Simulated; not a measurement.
# KCd4P3, a composed functional: a self-consistent calculation at fixed positions

Program: an electronic-structure code (development build), plane waves with its own PAW datasets. The cell is strained, with displaced atoms. It was generated, and needn't be a real material.

## Input

Lengths are in Å, energies in eV and positions fractional. Keys for the starting density, mixing and convergence are left out.

```yaml
crystal:
  lattice:
    - [4.346042, -0.004417, 0.001063]
    - [-2.176846, 3.767949, 0.001469]
    - [-2.171416, 1.263714, 11.841629]
  atoms:
    - { symbol: K, position: [0.507804, 0.449077, 0.502732] }
    - { symbol: Cd, position: [0.084093, 0.96877, 0.259854] }
    - { symbol: Cd, position: [0.941394, 0.110471, 0.735997] }
    - { symbol: Cd, position: [0.305595, 0.698096, 0.907018] }
    - { symbol: Cd, position: [0.704774, 0.280719, 0.089875] }
    - { symbol: P, position: [0.25942, 0.771243, 0.695267] }
    - { symbol: P, position: [0.805316, 0.2372, 0.317496] }
    - { symbol: P, position: [0.021419, 0.973124, 0.003739] }
kpoints:
  mp_grid: { grid: [5, 5, 2], shift: [0.0, 0.5, 0.5] }
magnetization:
  spin_polarized: false
scf:
  occupations: { method: fermi_dirac, width: 0.0186 }
hamiltonian:
  pseudopotentials: { kind: paw }
  xc:
    exchange: { pbe: { weight: 1.0, kappa: 0.976, mu: 0.1364 } }
    correlation: { pbe: 1.0 }
basis:
  ecutwfc: 420
```

## Result

- Free energy: -36488.6501 eV per cell, -4561.0813 eV per atom (its zero depends on the PAW datasets)
- Energy extrapolated to zero smearing: -36488.6501 eV per cell
- Valence electrons: 104
- k-points at the start of the run: 25
- Spin: not polarised

Electrons near each atom are the smooth valence density's integral over a sphere (radii in Å: K 1.40, Cd 1.40, P 1.39). The spheres may overlap, only waves up to 11 Å⁻¹ are summed, and the values aren't ionic charges.

| Atom | Electrons |
|---|---|
| K 1 | 7.85 |
| Cd 2 | 18.84 |
| Cd 3 | 18.82 |
| Cd 4 | 18.76 |
| Cd 5 | 18.73 |
| P 6 | 4.54 |
| P 7 | 4.50 |
| P 8 | 4.42 |

Long-wave Fourier components of the smooth valence density, as its integral over the cell times exp(-iG·r), in electrons:

| h k l | d, Å | Re | Im |
|---|---|---|---|
| 0 0 1 | 11.841 | 22.3 | 0.43 |
| 0 0 2 | 5.921 | -15.0 | -0.58 |
| 0 0 3 | 3.947 | 4.13 | -0.37 |
| 1 -1 -1 | 3.747 | 7.23 | 6.00 |
| 0 1 0 | 3.744 | 16.3 | -8.72 |
| 1 0 0 | 3.740 | 15.3 | -2.12 |
| 1 -1 0 | 3.686 | -3.53 | 3.68 |
| 0 1 1 | 3.685 | -8.47 | -1.79 |
| 1 0 -1 | 3.679 | -8.99 | 0.31 |
| 1 -1 -2 | 3.469 | -5.09 | -6.49 |
| 0 1 -1 | 3.466 | 6.84 | 6.65 |
| 1 0 1 | 3.464 | 4.83 | -0.92 |
| 0 1 2 | 3.329 | -55.3 | 2.05 |
| 1 -1 1 | 3.328 | -52.2 | -0.92 |

This state isn't known to be the ground state.
